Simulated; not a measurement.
# PbCu6O8, PBE +U: a self-consistent calculation at fixed positions

Program: an electronic-structure code (development build), plane waves with its own PAW datasets. The cell matches entry 2102004 of the Crystallography Open Database, at 1.004 times its volume per atom.

## Input

Lengths are in Å, energies in eV and positions fractional. Keys for the starting density, mixing and convergence are left out.

```yaml
crystal:
  lattice:
    - [0.0, 4.66348371, 4.66348371]
    - [4.66348371, 0.0, 4.66348371]
    - [4.66348371, 4.66348371, 0.0]
  atoms:
    - { symbol: Pb, position: [0.0, 0.0, 0.0] }
    - { symbol: Cu, position: [0.5, 0.0, 0.0], spin: 1.0 }
    - { symbol: Cu, position: [0.5, 0.0, 0.5], spin: 1.0 }
    - { symbol: Cu, position: [0.0, 0.5, 0.5], spin: 1.0 }
    - { symbol: Cu, position: [0.0, 0.5, 0.0], spin: -1.0 }
    - { symbol: Cu, position: [0.5, 0.5, 0.0], spin: -1.0 }
    - { symbol: Cu, position: [0.0, 0.0, 0.5], spin: -1.0 }
    - { symbol: O, position: [0.145, 0.145, 0.145] }
    - { symbol: O, position: [0.435, 0.855, 0.855] }
    - { symbol: O, position: [0.145, 0.145, 0.565] }
    - { symbol: O, position: [0.855, 0.435, 0.855] }
    - { symbol: O, position: [0.565, 0.145, 0.145] }
    - { symbol: O, position: [0.855, 0.855, 0.855] }
    - { symbol: O, position: [0.145, 0.565, 0.145] }
    - { symbol: O, position: [0.855, 0.855, 0.435] }
kpoints:
  mp_grid: { grid: [4, 4, 4], shift: [0.0, 0.0, 0.0] }
magnetization:
  spin_polarized: true
scf:
  occupations: { method: fermi_dirac }
hamiltonian:
  pseudopotentials: { kind: paw }
  xc: pbe
  hubbard:
    projectors: all-electron-ortho-atomic
    sites: [{ species: Cu, l: d, u: 7.13, j: 0.43 }]
basis:
  ecutwfc: 420
```

## Result

- Free energy: -56178.9378 eV per cell, -3745.2625 eV per atom (its zero depends on the PAW datasets)
- Energy extrapolated to zero smearing: -56178.9344 eV per cell
- Valence electrons: 176
- k-points at the start of the run: 24
- Spin: collinear
- Total spin moment of the cell: about 0.0 μB

Electrons near each atom are the smooth valence density's integral over a sphere (radii in Å: Pb 1.40, Cu 1.40, O 0.95). The spheres may overlap, only waves up to 11 Å⁻¹ are summed, and the values aren't ionic charges. The spin moments are the program's own, from other spheres that don't overlap.

| Atom | Electrons | Spin moment, μB |
|---|---|---|
| Pb 1 | 11.85 | 0.00 |
| Cu 2 | 19.03 | 0.57 |
| Cu 3 | 19.04 | 0.57 |
| Cu 4 | 19.03 | 0.57 |
| Cu 5 | 19.04 | -0.57 |
| Cu 6 | 19.03 | -0.57 |
| Cu 7 | 19.03 | -0.57 |
| O 8 | 5.65 | -0.07 |
| O 9 | 5.65 | 0.07 |
| O 10 | 5.65 | 0.07 |
| O 11 | 5.65 | -0.07 |
| O 12 | 5.65 | 0.07 |
| O 13 | 5.65 | -0.07 |
| O 14 | 5.65 | -0.07 |
| O 15 | 5.65 | 0.07 |

Long-wave Fourier components of the smooth valence density, as its integral over the cell times exp(-iG·r), in electrons:

| h k l | d, Å | Re | Im |
|---|---|---|---|
| 0 0 1 | 5.385 | 21.4 | 0.00 |
| 0 1 0 | 5.385 | 21.4 | 0.00 |
| 1 0 0 | 5.385 | 21.4 | 0.00 |
| 1 1 1 | 5.385 | 21.4 | 0.00 |
| 0 1 1 | 4.663 | -33.9 | 0.00 |
| 1 0 1 | 4.663 | -33.8 | 0.00 |
| 1 1 0 | 4.663 | -33.9 | 0.00 |
| 1 2 1 | 3.298 | -19.5 | 0.00 |
| 2 1 1 | 3.298 | -19.6 | 0.00 |
| 0 1 -1 | 3.298 | -19.6 | 0.00 |
| 1 0 -1 | 3.298 | -19.5 | 0.00 |
| 1 1 2 | 3.298 | -19.6 | 0.00 |
| 1 -1 0 | 3.298 | -19.6 | 0.00 |
| 0 1 2 | 2.812 | -4.81 | 0.00 |

This state isn't known to be the ground state.
